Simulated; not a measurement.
# Y4As4, a composed functional: a self-consistent calculation at fixed positions

Program: an electronic-structure code (development build), plane waves with its own PAW datasets. The cell is a known structure type with other elements put in, then strained and with its atoms displaced. It was generated, and needn't be a real material.

## Input

Lengths are in Å, energies in eV and positions fractional. Keys for the starting density, mixing and convergence are left out.

```yaml
crystal:
  lattice:
    - [2.065206, 3.577709, -0.00026]
    - [-2.065899, 3.578109, -0.000163]
    - [-0.000328, -0.000825, 13.970236]
  atoms:
    - { symbol: "Y", position: [0.33067, 0.286806, 0.128752] }
    - { symbol: "Y", position: [0.671414, 0.704685, 0.613678] }
    - { symbol: "Y", position: [0.307966, 0.37529, 0.383429] }
    - { symbol: "Y", position: [0.657242, 0.651278, 0.888631] }
    - { symbol: As, position: [0.029181, 0.022289, 0.993883] }
    - { symbol: As, position: [0.991632, 0.977181, 0.49717] }
    - { symbol: As, position: [0.651606, 0.662606, 0.253585] }
    - { symbol: As, position: [0.378699, 0.291851, 0.74457] }
kpoints:
  mp_grid: { grid: [5, 5, 2], shift: [0.0, 0.0, 0.0] }
magnetization:
  spin_polarized: false
scf:
  occupations: { method: cold, width: 0.0166 }
  lower_state_search: "off"
hamiltonian:
  pseudopotentials: { kind: paw }
  xc:
    exchange: { pbe: { weight: 1.0, kappa: 0.796, mu: 0.2459 } }
    correlation: pbe
basis:
  ecutwfc: 420
```

## Result

- Free energy: -34944.1631 eV per cell, -4368.0204 eV per atom (its zero depends on the PAW datasets)
- Energy extrapolated to zero smearing: -34944.1631 eV per cell
- Valence electrons: 104
- k-points at the start of the run: 26
- Spin: not polarised

Electrons near each atom are the smooth valence density's integral over a sphere (radii in Å: Y 1.40, As 1.40). The spheres may overlap, only waves up to 11 Å⁻¹ are summed, and the values aren't ionic charges.

| Atom | Electrons |
|---|---|
| Y 1 | 8.81 |
| Y 2 | 8.87 |
| Y 3 | 8.87 |
| Y 4 | 8.86 |
| As 5 | 14.32 |
| As 6 | 14.35 |
| As 7 | 14.20 |
| As 8 | 14.09 |

Long-wave Fourier components of the smooth valence density, as its integral over the cell times exp(-iG·r), in electrons:

| h k l | d, Å | Re | Im |
|---|---|---|---|
| 0 0 1 | 13.970 | -1.31 | -0.66 |
| 0 0 2 | 6.985 | 3.34 | 1.16 |
| 0 0 3 | 4.657 | 1.10 | 2.65 |
| 0 1 0 | 3.578 | 2.30 | -0.61 |
| 1 1 0 | 3.578 | -1.93 | -2.20 |
| 1 0 0 | 3.577 | -4.00 | -0.64 |
| 0 0 4 | 3.493 | 20.7 | 5.24 |
| 0 1 -1 | 3.466 | -5.00 | -8.19 |
| 1 1 -1 | 3.466 | 6.86 | -8.21 |
| 0 1 1 | 3.466 | 7.11 | -0.87 |
| 1 1 1 | 3.466 | -6.35 | -8.35 |
| 1 0 -1 | 3.466 | -2.90 | -0.35 |
| 1 0 1 | 3.466 | 1.74 | -3.99 |
| 1 1 -2 | 3.185 | 27.3 | -7.06 |

This state isn't known to be the ground state.
